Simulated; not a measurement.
# Ge4Zr5, PBEsol: a self-consistent calculation at fixed positions

Program: an electronic-structure code (development build), plane waves with its own PAW datasets. The cell is a known structure type with other elements put in, at an estimated volume. It was generated, and needn't be a real material.

## Input

Lengths are in Å, energies in eV and positions fractional. Keys for the starting density, mixing and convergence are left out.

```yaml
crystal:
  lattice:
    - [0.0, 0.0, 3.479139]
    - [4.874417, -4.874417, 1.73957]
    - [4.874417, 4.874417, -1.73957]
  atoms:
    - { symbol: Ge, position: [0.28206, 0.76926, 0.33338] }
    - { symbol: Ge, position: [0.05132, 0.66662, 0.76926] }
    - { symbol: Ge, position: [0.71794, 0.23074, 0.66662] }
    - { symbol: Ge, position: [0.94868, 0.33338, 0.23074] }
    - { symbol: Zr, position: [0.0, 0.0, 0.0] }
    - { symbol: Zr, position: [0.36773, 0.94112, 0.67658] }
    - { symbol: Zr, position: [0.30885, 0.32342, 0.94112] }
    - { symbol: Zr, position: [0.63227, 0.05888, 0.32342] }
    - { symbol: Zr, position: [0.69115, 0.67658, 0.05888] }
kpoints:
  mp_grid: { grid: [6, 3, 3], shift: [0.5, 0.0, 0.0] }
magnetization:
  spin_polarized: false
scf:
  occupations: { method: fermi_dirac }
  lower_state_search: "off"
hamiltonian:
  pseudopotentials: { kind: paw }
  xc: pbesol
basis:
  ecutwfc: 420
```

## Result

- Free energy: -37657.6494 eV per cell, -4184.1833 eV per atom (its zero depends on the PAW datasets)
- Energy extrapolated to zero smearing: -37657.5096 eV per cell
- Valence electrons: 116
- k-points at the start of the run: 27
- Spin: not polarised

Electrons near each atom are the smooth valence density's integral over a sphere (radii in Å: Ge 1.40, Zr 1.40). The spheres may overlap, only waves up to 11 Å⁻¹ are summed, and the values aren't ionic charges.

| Atom | Electrons |
|---|---|
| Ge 1 | 13.27 |
| Ge 2 | 13.27 |
| Ge 3 | 13.27 |
| Ge 4 | 13.27 |
| Zr 5 | 10.67 |
| Zr 6 | 10.52 |
| Zr 7 | 10.52 |
| Zr 8 | 10.52 |
| Zr 9 | 10.52 |

Long-wave Fourier components of the smooth valence density, as its integral over the cell times exp(-iG·r), in electrons:

| h k l | d, Å | Re | Im |
|---|---|---|---|
| 0 0 1 | 6.894 | 10.6 | 0.00 |
| 0 1 0 | 6.894 | 10.6 | 0.00 |
| 0 1 -1 | 4.874 | -8.71 | 0.00 |
| 0 1 1 | 4.874 | -8.71 | 0.00 |
| 0 0 2 | 3.447 | -21.9 | 0.00 |
| 0 2 0 | 3.447 | -21.9 | 0.00 |
| 1 0 0 | 3.277 | 8.23 | 0.00 |
| 1 0 -1 | 3.277 | 8.23 | 0.00 |
| 1 1 0 | 3.277 | 8.23 | 0.00 |
| 1 1 -1 | 3.277 | 8.23 | 0.00 |
| 0 1 -2 | 3.083 | 13.6 | 0.00 |
| 0 2 -1 | 3.083 | -6.64 | 0.00 |
| 0 1 2 | 3.083 | -6.64 | 0.00 |
| 0 2 1 | 3.083 | 13.6 | 0.00 |

This state isn't known to be the ground state.
